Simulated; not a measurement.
# RhCrO2, HSE06 with spin-orbit coupling: a self-consistent calculation at fixed positions

Program: an electronic-structure code (development build), plane waves with its own PAW datasets. The cell is a known structure type with other elements put in, then strained and with its atoms displaced. It was generated, and needn't be a real material.

## Input

Lengths are in Å, energies in eV and positions fractional. Keys for the starting density, mixing and convergence are left out.

```yaml
crystal:
  lattice:
    - [3.07826, -0.027946, -0.018337]
    - [-1.563332, 2.683398, 0.017725]
    - [-0.017985, -1.76123, 5.726462]
  atoms:
    - { symbol: Rh, position: [0.484619, 0.031367, 0.4886], spin: 1, spin_axis: [-0.003, -0.29397, 0.95581] }
    - { symbol: Cr, position: [0.055679, 0.054757, 0.985915], spin: 3, spin_axis: [-0.003, -0.29397, 0.95581] }
    - { symbol: O, position: [0.093767, 0.271059, 0.360012] }
    - { symbol: O, position: [0.838763, 0.81123, 0.660309] }
kpoints:
  mp_grid: { grid: [7, 7, 3], shift: [0, 0, 0] }
magnetization:
  noncollinear: true
  spin_orbit: true
scf:
  occupations: { method: fermi_dirac }
hamiltonian:
  pseudopotentials: { kind: paw_fr }
  xc: hse06
basis:
  ecutwfc: 420
```

## Result

- Free energy: -10912.6169 eV per cell, -2728.1542 eV per atom (its zero depends on the PAW datasets)
- Energy extrapolated to zero smearing: -10912.6114 eV per cell
- Valence electrons: 43
- k-points at the start of the run: 147
- Spin: spinor wavefunctions
- Total spin moment of the cell: about (0.0, -1.2, 4.0) μB

Electrons near each atom are the smooth valence density's integral over a sphere (radii in Å: Rh 1.40, Cr 1.40, O 0.95). The spheres may overlap, only waves up to 11 Å⁻¹ are summed, and the values aren't ionic charges. The spin moments are the program's own, under a smooth weight round each atom that overlaps its neighbours', so an atom can show some of a neighbour's spin and they needn't add up to the total.

| Atom | Electrons | Spin moment (x, y, z), μB |
|---|---|---|
| Rh 1 | 17.18 | 0.00, -0.02, 0.06 |
| Cr 2 | 13.28 | -0.01, -1.01, 3.27 |
| O 3 | 5.89 | 0.00, -0.03, 0.09 |
| O 4 | 5.84 | 0.00, -0.07, 0.21 |

Long-wave Fourier components of the smooth valence density, as its integral over the cell times exp(-iG·r), in electrons:

| h k l | d, Å | Re | Im |
|---|---|---|---|
| 0 0 1 | 5.732 | -8.91 | 0.46 |
| 0 0 2 | 2.866 | 16.3 | 3.39 |
| 1 -1 0 | 2.661 | 5.30 | 0.17 |
| 0 1 -1 | 2.635 | 4.46 | -2.21 |
| 1 0 0 | 2.612 | 4.14 | -2.64 |
| 1 -1 1 | 2.555 | 17.1 | 4.07 |
| 0 1 0 | 2.554 | 17.9 | -4.86 |
| 1 0 -1 | 2.534 | 18.0 | -2.90 |
| 1 -1 -1 | 2.293 | 9.66 | -2.43 |
| 0 1 -2 | 2.261 | 7.22 | -5.54 |
| 1 0 1 | 2.246 | 8.23 | -1.63 |
| 0 1 1 | 2.115 | -5.69 | 0.92 |
| 1 0 -2 | 2.104 | -6.53 | -5.18 |
| 1 -1 2 | 2.104 | -4.51 | -3.61 |

This state isn't known to be the ground state. A hybrid can settle in a wrong state on a partly filled d or f shell, so these values are doubtful.
